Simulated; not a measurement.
# InLi2, a composed functional: a self-consistent calculation at fixed positions

Program: an electronic-structure code (development build), plane waves with its own PAW datasets. The cell is a crystal's, with a point defect. It was generated, and needn't be a real material.

## Input

Lengths are in Å, energies in eV and positions fractional. Keys for the starting density, mixing and convergence are left out.

```yaml
crystal:
  lattice:
    - [-0.132922, 3.31578, 3.405874]
    - [3.250386, 0.045671, 3.227281]
    - [3.249078, 3.135879, 0.04698]
  atoms:
    - { symbol: In, position: [0.006569, 0.023894, 0.978096] }
    - { symbol: Li, position: [0.263145, 0.206414, 0.236882] }
    - { symbol: Li, position: [0.443459, 0.435576, 0.547579] }
kpoints:
  mp_grid: { grid: [3, 3, 3], shift: [0, 0, 0] }
magnetization:
  spin_polarized: false
scf:
  occupations: { method: fermi_dirac }
hamiltonian:
  pseudopotentials: { kind: paw }
  xc:
    exchange: hjs_pbesol
    correlation: pbesol
    exx: { coeff: 0.231, omega: 0.208 }
basis:
  ecutwfc: 420
```

## Result

The hybrid ran on the mesh above. Its free energy and density were then corrected to a 5×5×5 mesh, by adding the change that a PBEsol run showed between the two meshes.

- Free energy: -5953.9298 eV per cell, -1984.6433 eV per atom (its zero depends on the PAW datasets)
- Valence electrons: 19
- k-points at the start of the run: 14
- Spin: not polarised

Electrons near each atom are the smooth valence density's integral over a sphere (radii in Å: In 1.40, Li 1.40). The spheres may overlap, only waves up to 11 Å⁻¹ are summed, and the values aren't ionic charges.

| Atom | Electrons |
|---|---|
| In 1 | 11.39 |
| Li 2 | 2.72 |
| Li 3 | 2.52 |

Long-wave Fourier components of the smooth valence density, as its integral over the cell times exp(-iG·r), in electrons:

| h k l | d, Å | Re | Im |
|---|---|---|---|
| 1 0 0 | 3.965 | 7.10 | -3.20 |
| 1 1 1 | 3.759 | 6.55 | 0.52 |
| 0 1 0 | 3.687 | 7.45 | -4.07 |
| 0 0 1 | 3.681 | 6.98 | -0.16 |
| 0 1 1 | 3.312 | 8.22 | -0.57 |
| 1 1 0 | 3.285 | 7.38 | -0.62 |
| 1 0 1 | 3.195 | 7.81 | 0.86 |
| 1 0 -1 | 2.378 | 8.67 | -0.35 |
| 2 1 1 | 2.373 | 8.51 | 0.90 |
| 1 -1 0 | 2.346 | 8.96 | -0.01 |
| 1 2 1 | 2.290 | 7.94 | 0.87 |
| 1 1 2 | 2.256 | 8.57 | 1.26 |
| 0 1 -1 | 2.216 | 7.98 | -0.25 |
| 1 -1 -1 | 2.047 | 4.09 | 0.82 |

This state isn't known to be the ground state.
